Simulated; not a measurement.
# Rh4Ge4Nb4, a composed functional: a self-consistent calculation at fixed positions

Program: an electronic-structure code (development build), plane waves with its own PAW datasets. The cell is a known structure type with other elements put in, then strained and with its atoms displaced. It was generated, and needn't be a real material.

## Input

Lengths are in Å, energies in eV and positions fractional. Keys for the starting density, mixing and convergence are left out.

```yaml
crystal:
  lattice:
    - [6.54246, -0.167762, 0.003781]
    - [-0.098484, 4.018036, 0.077243]
    - [0.004318, 0.150297, 7.429353]
  atoms:
    - { symbol: Rh, position: [0.132145, 0.250453, 0.533989] }
    - { symbol: Rh, position: [0.33748, 0.750179, 0.057697] }
    - { symbol: Rh, position: [0.694217, 0.255614, 0.943891] }
    - { symbol: Rh, position: [0.832223, 0.795476, 0.450776] }
    - { symbol: Ge, position: [0.777998, 0.262744, 0.655418] }
    - { symbol: Ge, position: [0.739276, 0.718598, 0.140779] }
    - { symbol: Ge, position: [0.243037, 0.241875, 0.912568] }
    - { symbol: Ge, position: [0.209207, 0.743424, 0.356378] }
    - { symbol: Nb, position: [0.996081, 0.243755, 0.161057] }
    - { symbol: Nb, position: [0.452936, 0.730668, 0.656732] }
    - { symbol: Nb, position: [0.555001, 0.295864, 0.288735] }
    - { symbol: Nb, position: [0.001804, 0.871075, 0.838128] }
kpoints:
  mp_grid: { grid: [3, 5, 3], shift: [0.0, 0.5, 0.0] }
magnetization:
  spin_polarized: false
scf:
  occupations: { method: fermi_dirac }
  lower_state_search: "off"
hamiltonian:
  pseudopotentials: { kind: paw }
  xc:
    exchange: { pbe: { weight: 1.0, kappa: 1.044, mu: 0.202 } }
    correlation: lyp
basis:
  ecutwfc: 420
```

## Result

- Free energy: -60882.4923 eV per cell, -5073.5410 eV per atom (its zero depends on the PAW datasets)
- Energy extrapolated to zero smearing: -60882.3544 eV per cell
- Valence electrons: 176
- k-points at the start of the run: 23
- Spin: not polarised

Electrons near each atom are the smooth valence density's integral over a sphere (radii in Å: Rh 1.40, Ge 1.40, Nb 1.40). The spheres may overlap, only waves up to 11 Å⁻¹ are summed, and the values aren't ionic charges.

| Atom | Electrons |
|---|---|
| Rh 1 | 16.44 |
| Rh 2 | 16.58 |
| Rh 3 | 16.69 |
| Rh 4 | 16.50 |
| Ge 5 | 13.60 |
| Ge 6 | 13.82 |
| Ge 7 | 13.83 |
| Ge 8 | 13.45 |
| Nb 9 | 11.54 |
| Nb 10 | 11.06 |
| Nb 11 | 11.35 |
| Nb 12 | 11.63 |

Long-wave Fourier components of the smooth valence density, as the integral over the cell of the density times exp(-iG·r), in electrons:

| h k l | d, Å | Re | Im |
|---|---|---|---|
| 0 0 1 | 7.425 | 6.14 | -5.88 |
| 1 0 0 | 6.536 | 11.0 | 4.23 |
| 1 0 1 | 4.913 | -12.8 | 0.78 |
| 1 0 -1 | 4.900 | -12.3 | -3.82 |
| 0 1 0 | 4.012 | 3.13 | -2.90 |
| 0 0 2 | 3.712 | 18.9 | -2.38 |
| 0 1 1 | 3.589 | 20.0 | 0.16 |
| 1 -1 0 | 3.498 | 3.18 | 6.51 |
| 0 1 -1 | 3.473 | -19.0 | -12.2 |
| 1 1 0 | 3.345 | 17.5 | -8.31 |
| 2 0 0 | 3.268 | -33.0 | -2.95 |
| 1 0 2 | 3.232 | 17.7 | -1.64 |
| 1 0 -2 | 3.224 | -6.55 | -14.8 |
| 1 -1 -1 | 3.206 | -2.82 | -3.47 |

This state isn't known to be the ground state.
